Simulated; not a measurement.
# Nd2O3, PBE: a self-consistent calculation at fixed positions

Program: an electronic-structure code (development build), plane waves with its own PAW datasets. The cell is strained, with displaced atoms. It was generated, and needn't be a real material.

## Input

Lengths are in Å, energies in eV and positions fractional. Keys for the starting density, mixing and convergence are left out.

```yaml
crystal:
  lattice:
    - [3.819002, 0.059367, -0.053148]
    - [-1.858087, 3.450823, 0.098765]
    - [-0.083183, 0.130465, 6.208823]
  atoms:
    - { symbol: Nd, position: [0.366911, 0.723791, 0.273961], spin: 3.0 }
    - { symbol: Nd, position: [0.677778, 0.323541, 0.736391], spin: 3.0 }
    - { symbol: O, position: [0.275738, 0.229903, 0.978635] }
    - { symbol: O, position: [0.741143, 0.999388, 0.984583] }
    - { symbol: O, position: [0.009369, 0.766964, 0.005473] }
kpoints:
  mp_grid: { grid: [5, 5, 3], shift: [0.0, 0.0, 0.0] }
magnetization:
  spin_polarized: true
scf:
  occupations: { method: tetrahedron }
hamiltonian:
  pseudopotentials: { kind: paw }
  xc: pbe
basis:
  ecutwfc: 420
```

## Result

- Free energy: -16359.1771 eV per cell, -3271.8354 eV per atom (its zero depends on the PAW datasets)
- Valence electrons: 46
- k-points at the start of the run: 38
- Spin: collinear
- Total spin moment of the cell: about 7.9 μB

Electrons near each atom are the smooth valence density's integral over a sphere (radii in Å: Nd 1.40, O 0.95). The spheres may overlap, only waves up to 11 Å⁻¹ are summed, and the values aren't ionic charges. The spin moments are the program's own, from other spheres that don't overlap.

| Atom | Electrons | Spin moment, μB |
|---|---|---|
| Nd 1 | 11.72 | 3.11 |
| Nd 2 | 11.99 | 2.88 |
| O 3 | 5.67 | 0.02 |
| O 4 | 5.74 | -0.07 |
| O 5 | 5.67 | 0.02 |

Long-wave Fourier components of the smooth valence density, as the integral over the cell of the density times exp(-iG·r), in electrons:

| h k l | d, Å | Re | Im |
|---|---|---|---|
| 0 0 1 | 6.203 | 14.0 | 1.21 |
| 0 1 0 | 3.477 | 0.99 | 0.66 |
| 1 0 0 | 3.391 | -4.92 | 1.05 |
| 1 -1 0 | 3.303 | -4.83 | -1.35 |
| 0 0 2 | 3.102 | -0.01 | 2.65 |
| 0 1 1 | 3.089 | 19.4 | -1.91 |
| 1 0 -1 | 2.981 | 14.7 | -1.14 |
| 0 1 -1 | 2.980 | -7.36 | 0.93 |
| 1 -1 -1 | 2.971 | -4.90 | -2.08 |
| 1 0 1 | 2.970 | -6.39 | 1.25 |
| 1 -1 1 | 2.863 | 14.1 | -0.86 |
| 0 1 2 | 2.365 | 6.16 | 0.74 |
| 1 -1 -2 | 2.313 | 10.8 | -1.31 |
| 1 0 -2 | 2.294 | 5.38 | 0.20 |

This state isn't known to be the ground state. An open f shell has many self-consistent states, and a run often ends in a higher one.
